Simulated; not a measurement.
# SnTbMgPd, PBE with spin-orbit coupling: a self-consistent calculation at fixed positions

Program: an electronic-structure code (development build), plane waves with its own PAW datasets. The cell is a known structure type with other elements put in, then strained and with its atoms displaced. It was generated, and needn't be a real material.

## Input

Lengths are in Å, energies in eV and positions fractional. Keys for the starting density, mixing and convergence are left out.

```yaml
crystal:
  lattice:
    - [0.023539, 3.367512, 3.391584]
    - [3.34564, -0.010673, 3.425796]
    - [3.363707, 3.419791, -0.02874]
  atoms:
    - { symbol: Sn, position: [0.983328, 0.020148, 0.994841] }
    - { symbol: Tb, position: [0.698243, 0.708266, 0.821795], spin: 6, spin_axis: [0.46892, -0.05263, -0.88167] }
    - { symbol: Mg, position: [0.542245, 0.498353, 0.545078] }
    - { symbol: Pd, position: [0.20454, 0.241207, 0.24031], spin: 1, spin_axis: [0.46892, -0.05263, -0.88167] }
kpoints:
  mp_grid: { grid: [5, 5, 5], shift: [0.5, 0.0, 0.5] }
magnetization:
  noncollinear: true
  spin_orbit: true
scf:
  occupations: { method: fermi_dirac, width: 0.0348 }
hamiltonian:
  pseudopotentials: { kind: paw_fr }
  xc: pbe
basis:
  ecutwfc: 420
```

## Result

- Free energy: -24880.5686 eV per cell, -6220.1421 eV per atom (its zero depends on the PAW datasets)
- Energy extrapolated to zero smearing: -24880.5533 eV per cell
- Valence electrons: 61
- k-points at the start of the run: 125
- Spin: spinor wavefunctions
- Total spin moment of the cell: about (3.7, -4.0, -1.9) μB

Electrons near each atom are the smooth valence density's integral over a sphere (radii in Å: Sn 1.40, Tb 1.40, Mg 1.40, Pd 1.40). The spheres may overlap, only waves up to 11 Å⁻¹ are summed, and the values aren't ionic charges. The spin moments are the program's own, under a smooth weight round each atom that overlaps its neighbours', so an atom can show some of a neighbour's spin and they needn't add up to the total.

| Atom | Electrons | Spin moment (x, y, z), μB |
|---|---|---|
| Sn 1 | 12.53 | 0.00, 0.00, 0.00 |
| Tb 2 | 17.08 | 3.48, -3.81, -1.83 |
| Mg 3 | 9.25 | 0.01, -0.01, 0.00 |
| Pd 4 | 17.32 | 0.01, -0.01, -0.01 |

Long-wave Fourier components of the smooth valence density, as its integral over the cell times exp(-iG·r), in electrons:

| h k l | d, Å | Re | Im |
|---|---|---|---|
| 0 0 1 | 3.950 | 9.30 | 1.09 |
| 0 1 0 | 3.921 | -0.89 | -1.89 |
| 1 1 1 | 3.906 | -0.39 | 3.30 |
| 1 0 0 | 3.870 | 1.72 | 2.84 |
| 1 1 0 | 3.423 | -6.28 | -13.5 |
| 1 0 1 | 3.398 | -9.20 | -5.44 |
| 0 1 1 | 3.343 | -8.76 | -1.97 |
| 0 1 -1 | 2.434 | 29.4 | 7.01 |
| 1 1 2 | 2.398 | 28.2 | -3.07 |
| 1 2 1 | 2.393 | 28.9 | 3.82 |
| 2 1 1 | 2.390 | 26.4 | 6.29 |
| 1 0 -1 | 2.389 | 28.6 | 9.25 |
| 1 -1 0 | 2.369 | 30.5 | 2.43 |
| 1 1 -1 | 2.070 | -5.19 | -3.85 |

This state isn't known to be the ground state. An open f shell has many self-consistent states, and a run often ends in a higher one.
